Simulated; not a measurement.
# O2NaCu, revPBE0: a self-consistent calculation at fixed positions

Program: an electronic-structure code (development build), plane waves with its own PAW datasets. The cell is strained, with displaced atoms. It was generated, and needn't be a real material.

## Input

Lengths are in Å, energies in eV and positions fractional. Keys for the starting density, mixing and convergence are left out.

```yaml
crystal:
  lattice:
    - [2.716453, -0.009092, 0.012196]
    - [1.340514, 5.188848, 0.014606]
    - [1.370974, -0.03262, 3.142986]
  atoms:
    - { symbol: O, position: [0.467131, 0.229564, 0.908475] }
    - { symbol: O, position: [0.579323, 0.771104, 0.090209] }
    - { symbol: Na, position: [0.020354, 0.499252, 0.493435] }
    - { symbol: Cu, position: [0.00121, 0.00676, 0.003684], spin: 1.0 }
kpoints:
  mp_grid: { grid: [5, 2, 4], shift: [0, 0, 0] }
magnetization:
  spin_polarized: true
scf:
  occupations: { method: methfessel_paxton, width: 0.0734 }
hamiltonian:
  pseudopotentials: { kind: paw }
  xc: revpbe0
basis:
  ecutwfc: 420
```

## Result

The hybrid ran on the mesh above. Its free energy and density were then corrected to a 7×4×6 mesh, by adding the change that a revPBE run showed between the two meshes.

- Free energy: -9250.3159 eV per cell, -2312.5790 eV per atom (its zero depends on the PAW datasets)
- Valence electrons: 40
- k-points at the start of the run: 22
- Spin: collinear, with every site's spin moment under 0.01 μB

Electrons near each atom are the smooth valence density's integral over a sphere (radii in Å: O 0.95, Na 1.40, Cu 1.40). The spheres may overlap, only waves up to 11 Å⁻¹ are summed, and the values aren't ionic charges.

| Atom | Electrons |
|---|---|
| O 1 | 5.74 |
| O 2 | 5.69 |
| Na 3 | 8.50 |
| Cu 4 | 19.91 |

Long-wave Fourier components of the smooth valence density, as its integral over the cell times exp(-iG·r), in electrons:

| h k l | d, Å | Re | Im |
|---|---|---|---|
| 0 1 0 | 5.193 | 10.5 | -0.75 |
| 0 0 1 | 3.137 | 15.6 | -0.58 |
| 0 1 -1 | 2.694 | 16.4 | -0.48 |
| 0 1 1 | 2.676 | 25.2 | -0.60 |
| 0 2 0 | 2.597 | 11.7 | -1.05 |
| 1 0 1 | 2.436 | 2.31 | 0.77 |
| 1 1 1 | 2.426 | 12.4 | -0.48 |
| 1 0 0 | 2.419 | 11.8 | 0.17 |
| 1 1 0 | 2.415 | 3.40 | 0.63 |
| 1 -1 1 | 2.036 | 21.4 | -1.00 |
| 1 -1 0 | 2.022 | 7.47 | 0.90 |
| 1 2 1 | 2.018 | 8.31 | -1.25 |
| 1 2 0 | 2.016 | 21.8 | -2.45 |
| 0 2 -1 | 2.007 | 0.28 | -0.48 |

This state isn't known to be the ground state.
